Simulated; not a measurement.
# Cd2Te2, a composed functional: a self-consistent calculation at fixed positions

Program: an electronic-structure code (development build), plane waves with its own PAW datasets. The cell is disordered. It was generated, and needn't be a real material.

## Input

Lengths are in Å, energies in eV and positions fractional. Keys for the starting density, mixing and convergence are left out.

```yaml
crystal:
  lattice:
    - [5.876675, 0.346967, 0.05008]
    - [0.828909, 5.42775, 0.653814]
    - [-0.443136, -0.104177, 4.633897]
  atoms:
    - { symbol: Cd, position: [0.453568, 0.114989, 0.859858] }
    - { symbol: Cd, position: [0.582781, 0.617483, 0.464485] }
    - { symbol: Te, position: [0.088025, 0.70831, 0.791924] }
    - { symbol: Te, position: [0.971246, 0.167484, 0.21298] }
kpoints:
  mp_grid: { grid: [3, 4, 4], shift: [0.0, 0.5, 0.5] }
magnetization:
  spin_polarized: false
scf:
  occupations: { method: fermi_dirac, width: 0.0541 }
  lower_state_search: "off"
hamiltonian:
  pseudopotentials: { kind: paw }
  xc:
    exchange: { pbe: { weight: 1.0, kappa: 1.14, mu: 0.1458 } }
    correlation: { pbe: { weight: 1.0, beta: 0.0895 } }
basis:
  ecutwfc: 420
```

## Result

- Free energy: -30189.3040 eV per cell, -7547.3260 eV per atom (its zero depends on the PAW datasets)
- Energy extrapolated to zero smearing: -30189.2923 eV per cell
- Valence electrons: 72
- k-points at the start of the run: 24
- Spin: not polarised

Electrons near each atom are the smooth valence density's integral over a sphere (radii in Å: Cd 1.40, Te 1.40). The spheres may overlap, only waves up to 11 Å⁻¹ are summed, and the values aren't ionic charges.

| Atom | Electrons |
|---|---|
| Cd 1 | 18.49 |
| Cd 2 | 18.49 |
| Te 3 | 13.84 |
| Te 4 | 13.85 |

Long-wave Fourier components of the smooth valence density, as its integral over the cell times exp(-iG·r), in electrons:

| h k l | d, Å | Re | Im |
|---|---|---|---|
| 1 0 0 | 5.724 | -7.38 | -0.96 |
| 0 1 0 | 5.380 | 3.29 | 1.46 |
| 0 0 1 | 4.614 | 0.46 | 9.00 |
| 1 1 0 | 4.430 | 1.51 | -6.37 |
| 1 0 -1 | 3.797 | -4.07 | -1.37 |
| 0 1 1 | 3.694 | 9.16 | -12.5 |
| 1 -1 0 | 3.554 | 2.41 | -6.61 |
| 1 0 1 | 3.417 | 19.9 | -20.0 |
| 0 1 -1 | 3.337 | 26.3 | -18.1 |
| 1 1 1 | 3.197 | -33.9 | 3.24 |
| 1 1 -1 | 3.194 | 13.7 | 31.5 |
| 1 -1 -1 | 3.018 | -42.6 | 8.24 |
| 2 0 0 | 2.862 | 29.7 | -8.83 |
| 2 1 0 | 2.791 | 28.4 | 11.0 |

This state isn't known to be the ground state.
